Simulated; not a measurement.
# TiSi3, r2SCAN: a self-consistent calculation at fixed positions

Program: an electronic-structure code (development build), plane waves with its own PAW datasets. The cell is a known structure type with other elements put in, then strained and with its atoms displaced. It was generated, and needn't be a real material.

## Input

Lengths are in Å, energies in eV and positions fractional. Keys for the starting density, mixing and convergence are left out.

```yaml
crystal:
  lattice:
    - [3.3e-05, 3.794893, 0.001098]
    - [3.797244, 3.3e-05, -0.000868]
    - [1.899534, 1.89633, -3.915572]
  atoms:
    - { symbol: Ti, position: [0.985259, 0.965286, 0.955314] }
    - { symbol: Si, position: [0.726425, 0.342747, 0.429314] }
    - { symbol: Si, position: [0.212942, 0.838056, 0.504121] }
    - { symbol: Si, position: [0.393194, 0.530226, 0.024641] }
kpoints:
  mp_grid: { grid: [5, 5, 5], shift: [0.0, 0.0, 0.5] }
magnetization:
  spin_polarized: false
scf:
  occupations: { method: fermi_dirac, width: 0.0178 }
  lower_state_search: "off"
hamiltonian:
  pseudopotentials: { kind: paw }
  xc: r2scan
basis:
  ecutwfc: 500
```

## Result

- Free energy: -4420.2453 eV per cell, -1105.0613 eV per atom (its zero depends on the PAW datasets)
- Energy extrapolated to zero smearing: -4420.2441 eV per cell
- Valence electrons: 24
- k-points at the start of the run: 63
- Spin: not polarised

Electrons near each atom are the smooth valence density's integral over a sphere (radii in Å: Ti 1.40, Si 1.40). The spheres may overlap, only waves up to 11 Å⁻¹ are summed, and the values aren't ionic charges.

| Atom | Electrons |
|---|---|
| Ti 1 | 11.48 |
| Si 2 | 3.68 |
| Si 3 | 3.68 |
| Si 4 | 3.73 |

Long-wave Fourier components of the smooth valence density, as its integral over the cell times exp(-iG·r), in electrons:

| h k l | d, Å | Re | Im |
|---|---|---|---|
| 0 0 1 | 3.916 | 6.73 | 1.38 |
| 0 1 1 | 3.417 | 5.04 | 4.79 |
| 0 1 0 | 3.416 | 6.44 | 2.21 |
| 1 0 0 | 3.416 | 7.06 | -0.19 |
| 1 0 1 | 3.414 | 6.82 | 2.40 |
| 1 1 1 | 2.684 | 4.79 | 4.34 |
| 1 -1 0 | 2.684 | 6.02 | -1.45 |
| 1 -1 -1 | 2.215 | 5.32 | -1.77 |
| 1 1 0 | 2.214 | 5.72 | 1.60 |
| 1 1 2 | 2.214 | 4.07 | 4.20 |
| 1 -1 1 | 2.213 | 5.68 | 1.27 |
| 0 1 2 | 2.152 | 3.71 | 3.70 |
| 1 0 -1 | 2.151 | 4.90 | -1.12 |
| 0 1 -1 | 2.151 | 5.07 | -0.39 |

This state isn't known to be the ground state.
